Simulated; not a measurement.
# Si2Au2Dy2, a composed functional: a self-consistent calculation at fixed positions

Program: an electronic-structure code (development build), plane waves with its own PAW datasets. The cell is a known structure type with other elements put in, at an estimated volume. It was generated, and needn't be a real material.

## Input

Lengths are in Å, energies in eV and positions fractional. Keys for the starting density, mixing and convergence are left out.

```yaml
crystal:
  lattice:
    - [4.413903, 0.0, 0.0]
    - [-2.206951, 3.822554, 0.0]
    - [0.0, 0.0, 7.291796]
  atoms:
    - { symbol: Si, position: [0.3333, 0.6667, 0.48] }
    - { symbol: Si, position: [0.6666, 0.3333, 0.98] }
    - { symbol: Au, position: [0.3333, 0.6667, 0.046] }
    - { symbol: Au, position: [0.6666, 0.3333, 0.546] }
    - { symbol: Dy, position: [0.0, 0.0, 0.0] }
    - { symbol: Dy, position: [0.0, 0.0, 0.5] }
kpoints:
  mp_grid: { grid: [5, 5, 3], shift: [0.0, 0.0, 0.0] }
magnetization:
  spin_polarized: false
scf:
  occupations: { method: fermi_dirac }
  lower_state_search: "off"
hamiltonian:
  pseudopotentials: { kind: paw }
  xc: { exchange: { b88: 0.83, pbe: 0.17 }, correlation: pbesol }
basis:
  ecutwfc: 420
```

## Result

- Free energy: -48956.3825 eV per cell, -8159.3971 eV per atom (its zero depends on the PAW datasets)
- Energy extrapolated to zero smearing: -48955.7426 eV per cell
- Valence electrons: 86
- k-points at the start of the run: 24
- Spin: not polarised

Electrons near each atom are the smooth valence density's integral over a sphere (radii in Å: Si 1.40, Au 1.40, Dy 1.40). The spheres may overlap, only waves up to 11 Å⁻¹ are summed, and the values aren't ionic charges.

| Atom | Electrons |
|---|---|
| Si 1 | 3.63 |
| Si 2 | 3.63 |
| Au 3 | 18.26 |
| Au 4 | 18.26 |
| Dy 5 | 18.56 |
| Dy 6 | 18.56 |

Long-wave Fourier components of the smooth valence density, as the integral over the cell of the density times exp(-iG·r), in electrons:

| h k l | d, Å | Re | Im |
|---|---|---|---|
| 0 1 0 | 3.823 | 13.4 | 0.00 |
| 1 0 0 | 3.823 | 13.4 | -0.01 |
| 1 -1 0 | 3.823 | 13.4 | -0.01 |
| 0 0 2 | 3.646 | 55.1 | -14.0 |
| 0 1 1 | 3.386 | 6.65 | 18.9 |
| 0 1 -1 | 3.386 | -6.65 | 18.9 |
| 1 0 1 | 3.386 | -6.64 | -18.9 |
| 1 0 -1 | 3.386 | 6.66 | -18.9 |
| 1 -1 1 | 3.386 | 6.64 | 18.9 |
| 1 -1 -1 | 3.386 | -6.66 | 18.9 |
| 0 1 2 | 2.638 | 14.0 | 5.42 |
| 0 1 -2 | 2.638 | 14.0 | -5.42 |
| 1 0 2 | 2.638 | 14.0 | 5.42 |
| 1 0 -2 | 2.638 | 14.0 | -5.42 |

This state isn't known to be the ground state. Spin polarisation was switched off, and a magnetic state may lie much lower.
